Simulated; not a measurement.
# Ag2O4In2, r2SCAN0: a self-consistent calculation at fixed positions

Program: an electronic-structure code (development build), plane waves with its own PAW datasets. The cell is strained, with displaced atoms. It was generated, and needn't be a real material.

## Input

Lengths are in Å, energies in eV and positions fractional. Keys for the starting density, mixing and convergence are left out.

```yaml
crystal:
  lattice:
    - [4.984878, 2.877867, 0.067147]
    - [-1.64798, 2.854231, 0.069836]
    - [-0.009405, -1.753394, 6.387064]
  atoms:
    - { symbol: Ag, position: [0.029577, 0.967107, 0.013703] }
    - { symbol: Ag, position: [0.501854, 0.563504, 0.031166] }
    - { symbol: O, position: [0.066223, 0.139647, 0.266401] }
    - { symbol: O, position: [0.527614, 0.584765, 0.325944] }
    - { symbol: O, position: [0.450325, 0.329676, 0.64049] }
    - { symbol: O, position: [0.938787, 0.772753, 0.660114] }
    - { symbol: In, position: [0.271704, 0.793896, 0.500373] }
    - { symbol: In, position: [0.787628, 0.292518, 0.518448] }
kpoints:
  mp_grid: { grid: [2, 4, 2], shift: [0, 0, 0] }
magnetization:
  spin_polarized: false
scf:
  occupations: { method: gaussian, width: 0.0748 }
hamiltonian:
  pseudopotentials: { kind: paw }
  xc: r2scan0
basis:
  ecutwfc: 500
```

## Result

The hybrid ran on the mesh above. Its free energy and density were then corrected to a 3×6×3 mesh, by adding the change that an r2SCAN run showed between the two meshes.

- Free energy: -28696.9152 eV per cell, -3587.1144 eV per atom (its zero depends on the PAW datasets)
- Valence electrons: 88
- k-points at the start of the run: 12
- Spin: not polarised

Electrons near each atom are the smooth valence density's integral over a sphere (radii in Å: Ag 1.40, O 0.95, In 1.40). The spheres may overlap, only waves up to 11 Å⁻¹ are summed, and the values aren't ionic charges.

| Atom | Electrons |
|---|---|
| Ag 1 | 18.95 |
| Ag 2 | 18.13 |
| O 3 | 5.93 |
| O 4 | 5.79 |
| O 5 | 5.74 |
| O 6 | 5.81 |
| In 7 | 11.64 |
| In 8 | 11.79 |

Long-wave Fourier components of the smooth valence density, as the integral over the cell of the density times exp(-iG·r), in electrons:

| h k l | d, Å | Re | Im |
|---|---|---|---|
| 0 0 1 | 6.428 | 1.90 | -5.14 |
| 1 0 0 | 5.711 | 0.13 | -4.05 |
| 1 0 -1 | 4.562 | 4.64 | -4.72 |
| 1 0 1 | 4.027 | -1.35 | -0.62 |
| 0 1 0 | 3.223 | -1.92 | 7.13 |
| 0 0 2 | 3.214 | 30.8 | -13.3 |
| 0 1 -1 | 3.159 | 3.53 | 6.56 |
| 1 0 -2 | 2.964 | -2.39 | -1.58 |
| 2 0 0 | 2.856 | 24.0 | 1.45 |
| 1 -1 0 | 2.839 | 21.5 | -4.60 |
| 1 1 -1 | 2.807 | 22.5 | 5.32 |
| 1 1 0 | 2.776 | 39.6 | -9.14 |
| 2 0 -1 | 2.740 | 38.9 | -6.59 |
| 1 -1 1 | 2.723 | 38.8 | -2.91 |

This state isn't known to be the ground state.
